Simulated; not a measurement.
# Tl3Ir3Pd3, r2SCAN: a self-consistent calculation at fixed positions

Program: an electronic-structure code (development build), plane waves with its own PAW datasets. The cell is a known structure type with other elements put in, at an estimated volume. It was generated, and needn't be a real material.

## Input

Lengths are in Å, energies in eV and positions fractional. Keys for the starting density, mixing and convergence are left out.

```yaml
crystal:
  lattice:
    - [7.291976, 0.0, 0.0]
    - [-3.645988, 6.315038, 0.0]
    - [0.0, 0.0, 3.495842]
  atoms:
    - { symbol: Tl, position: [0.245, 0.0, 0.0] }
    - { symbol: Tl, position: [0.755, 0.755, 0.0] }
    - { symbol: Tl, position: [0.0, 0.245, 0.0] }
    - { symbol: Ir, position: [0.585, 0.0, 0.5] }
    - { symbol: Ir, position: [0.415, 0.415, 0.5] }
    - { symbol: Ir, position: [0.0, 0.585, 0.5] }
    - { symbol: Pd, position: [0.3333, 0.6667, 0.0] }
    - { symbol: Pd, position: [0.6667, 0.3333, 0.0] }
    - { symbol: Pd, position: [0.0, 0.0, 0.5] }
kpoints:
  mp_grid: { grid: [3, 3, 5], shift: [0.0, 0.0, 0.5] }
magnetization:
  spin_polarized: false
scf:
  occupations: { method: fermi_dirac }
  lower_state_search: "off"
hamiltonian:
  pseudopotentials: { kind: paw }
  xc: r2scan
basis:
  ecutwfc: 500
```

## Result

- Free energy: -91172.5025 eV per cell, -10130.2781 eV per atom (its zero depends on the PAW datasets)
- Energy extrapolated to zero smearing: -91172.3648 eV per cell
- Valence electrons: 144
- k-points at the start of the run: 12
- Spin: not polarised

Electrons near each atom are the smooth valence density's integral over a sphere (radii in Å: Tl 1.40, Ir 1.40, Pd 1.40). The spheres may overlap, only waves up to 11 Å⁻¹ are summed, and the values aren't ionic charges.

| Atom | Electrons |
|---|---|
| Tl 1 | 11.53 |
| Tl 2 | 11.53 |
| Tl 3 | 11.53 |
| Ir 4 | 15.70 |
| Ir 5 | 15.70 |
| Ir 6 | 15.70 |
| Pd 7 | 17.34 |
| Pd 8 | 17.34 |
| Pd 9 | 17.95 |

Long-wave Fourier components of the smooth valence density, as its integral over the cell times exp(-iG·r), in electrons:

| h k l | d, Å | Re | Im |
|---|---|---|---|
| 0 1 0 | 6.315 | 0.89 | 0.00 |
| 1 0 0 | 6.315 | 0.89 | 0.00 |
| 1 -1 0 | 6.315 | 0.87 | 0.00 |
| 1 1 0 | 3.646 | 17.6 | 6.26 |
| 1 -2 0 | 3.646 | 17.6 | 6.26 |
| 2 -1 0 | 3.646 | 17.6 | -6.26 |
| 0 0 1 | 3.496 | 2.71 | 0.00 |
| 0 2 0 | 3.158 | 13.3 | 0.00 |
| 2 0 0 | 3.158 | 13.3 | 0.00 |
| 2 -2 0 | 3.158 | 13.3 | 0.00 |
| 0 1 1 | 3.058 | -8.85 | 0.00 |
| 0 1 -1 | 3.058 | -8.85 | 0.00 |
| 1 0 1 | 3.058 | -8.85 | 0.00 |
| 1 0 -1 | 3.058 | -8.85 | 0.00 |

This state isn't known to be the ground state.
